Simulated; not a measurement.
# Ge, a composed functional: a self-consistent calculation at fixed positions

Program: an electronic-structure code (development build), plane waves with its own PAW datasets. The system is an isolated atom, molecule or cluster in a periodic box.

## Input

Lengths are in Å, energies in eV and positions fractional. Keys for the starting density, mixing and convergence are left out.

```yaml
crystal:
  lattice:
    - [11.168091, 0.0, 0.0]
    - [0.0, 11.372103, 0.0]
    - [0.0, 0.0, 11.578035]
  atoms:
    - { symbol: Ge, position: [0.477966, 0.299262, 0.079521] }
kpoints:
  mp_grid: { grid: [1, 1, 1], shift: [0.0, 0.0, 0.0] }
magnetization:
  spin_polarized: false
scf:
  occupations: { method: fermi_dirac, width: 0.027 }
  lower_state_search: "off"
hamiltonian:
  pseudopotentials: { kind: paw }
  xc: { exchange: r2scan, correlation: pbesol }
basis:
  ecutwfc: 500
```

## Result

- Free energy: -4303.0065 eV per cell, -4303.0065 eV per atom (its zero depends on the PAW datasets)
- Energy extrapolated to zero smearing: -4302.9549 eV per cell
- Valence electrons: 14
- k-points at the start of the run: 1
- Spin: not polarised

Electrons near each atom are the smooth valence density's integral over a sphere (radii in Å: Ge 1.40). The spheres may overlap, only waves up to 11 Å⁻¹ are summed, and the values aren't ionic charges.

| Atom | Electrons |
|---|---|
| Ge 1 | 12.32 |

Long-wave Fourier components of the smooth valence density, as its integral over the cell times exp(-iG·r), in electrons:

| h k l | d, Å | Re | Im |
|---|---|---|---|
| 0 0 1 | 11.578 | 11.9 | -6.48 |
| 0 1 0 | 11.372 | -4.11 | -12.9 |
| 1 0 0 | 11.168 | -13.4 | -1.86 |
| 0 1 1 | 8.113 | -9.45 | -9.01 |
| 0 1 -1 | 8.113 | 2.47 | -12.8 |
| 1 0 1 | 8.038 | -12.2 | 4.61 |
| 1 0 -1 | 8.038 | -10.5 | -7.77 |
| 1 1 0 | 7.968 | 2.22 | 12.8 |
| 1 -1 0 | 7.968 | 5.64 | -11.7 |
| 1 1 1 | 6.564 | 7.85 | 9.89 |
| 1 1 -1 | 6.564 | -4.07 | 12.0 |
| 1 -1 1 | 6.564 | -0.65 | -12.6 |
| 1 -1 -1 | 6.564 | 10.3 | -7.37 |
| 0 0 2 | 5.789 | 6.65 | -10.3 |

This state isn't known to be the ground state.
